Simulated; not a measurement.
# CsZn4As3, PBE with spin-orbit coupling: a self-consistent calculation at fixed positions

Program: an electronic-structure code (development build), plane waves with its own PAW datasets. The cell is a known structure type with other elements put in, at an estimated volume. It was generated, and needn't be a real material.

## Input

Lengths are in Å, energies in eV and positions fractional. Keys for the starting density, mixing and convergence are left out.

```yaml
crystal:
  lattice:
    - [4.232984, 0.0, 0.0]
    - [0.0, 4.232984, 0.0]
    - [0.0, 0.0, 10.149188]
  atoms:
    - { symbol: Cs, position: [0.0, 0.0, 0.5] }
    - { symbol: Zn, position: [0.0, 0.5, 0.16323] }
    - { symbol: Zn, position: [0.5, 0.0, 0.16323] }
    - { symbol: Zn, position: [0.0, 0.5, 0.83677] }
    - { symbol: Zn, position: [0.5, 0.0, 0.83677] }
    - { symbol: As, position: [0.5, 0.5, 0.3015] }
    - { symbol: As, position: [0.5, 0.5, 0.6985] }
    - { symbol: As, position: [0.0, 0.0, 0.0] }
kpoints:
  mp_grid: { grid: [4, 4, 2], shift: [0.0, 0.0, 0.5] }
magnetization:
  noncollinear: true
  spin_orbit: true
scf:
  occupations: { method: fermi_dirac }
hamiltonian:
  pseudopotentials: { kind: paw_fr }
  xc: pbe
basis:
  ecutwfc: 420
```

## Result

- Free energy: -33522.3507 eV per cell, -4190.2938 eV per atom (its zero depends on the PAW datasets)
- Energy extrapolated to zero smearing: -33522.3354 eV per cell
- Valence electrons: 102
- k-points at the start of the run: 6
- Spin: spinor wavefunctions, with every site's spin moment under 0.01 μB

Electrons near each atom are the smooth valence density's integral over a sphere (radii in Å: Cs 1.40, Zn 1.40, As 1.40). The spheres may overlap, only waves up to 11 Å⁻¹ are summed, and the values aren't ionic charges.

| Atom | Electrons |
|---|---|
| Cs 1 | 6.71 |
| Zn 2 | 11.22 |
| Zn 3 | 11.22 |
| Zn 4 | 11.22 |
| Zn 5 | 11.22 |
| As 6 | 14.17 |
| As 7 | 14.17 |
| As 8 | 14.18 |

Long-wave Fourier components of the smooth valence density, as its integral over the cell times exp(-iG·r), in electrons:

| h k l | d, Å | Re | Im |
|---|---|---|---|
| 0 0 1 | 10.149 | 21.1 | 0.00 |
| 0 0 2 | 5.075 | -21.0 | 0.00 |
| 0 1 0 | 4.233 | -7.26 | 0.00 |
| 1 0 0 | 4.233 | -7.26 | 0.00 |
| 0 1 1 | 3.907 | 14.6 | 0.00 |
| 0 1 -1 | 3.907 | 14.6 | 0.00 |
| 1 0 1 | 3.907 | 14.6 | 0.00 |
| 1 0 -1 | 3.907 | 14.6 | 0.00 |
| 0 0 3 | 3.383 | -10.6 | 0.00 |
| 0 1 2 | 3.251 | 31.0 | 0.00 |
| 0 1 -2 | 3.251 | 31.0 | 0.00 |
| 1 0 2 | 3.251 | 31.0 | 0.00 |
| 1 0 -2 | 3.251 | 31.0 | 0.00 |
| 1 1 0 | 2.993 | -0.38 | 0.00 |

This state isn't known to be the ground state.
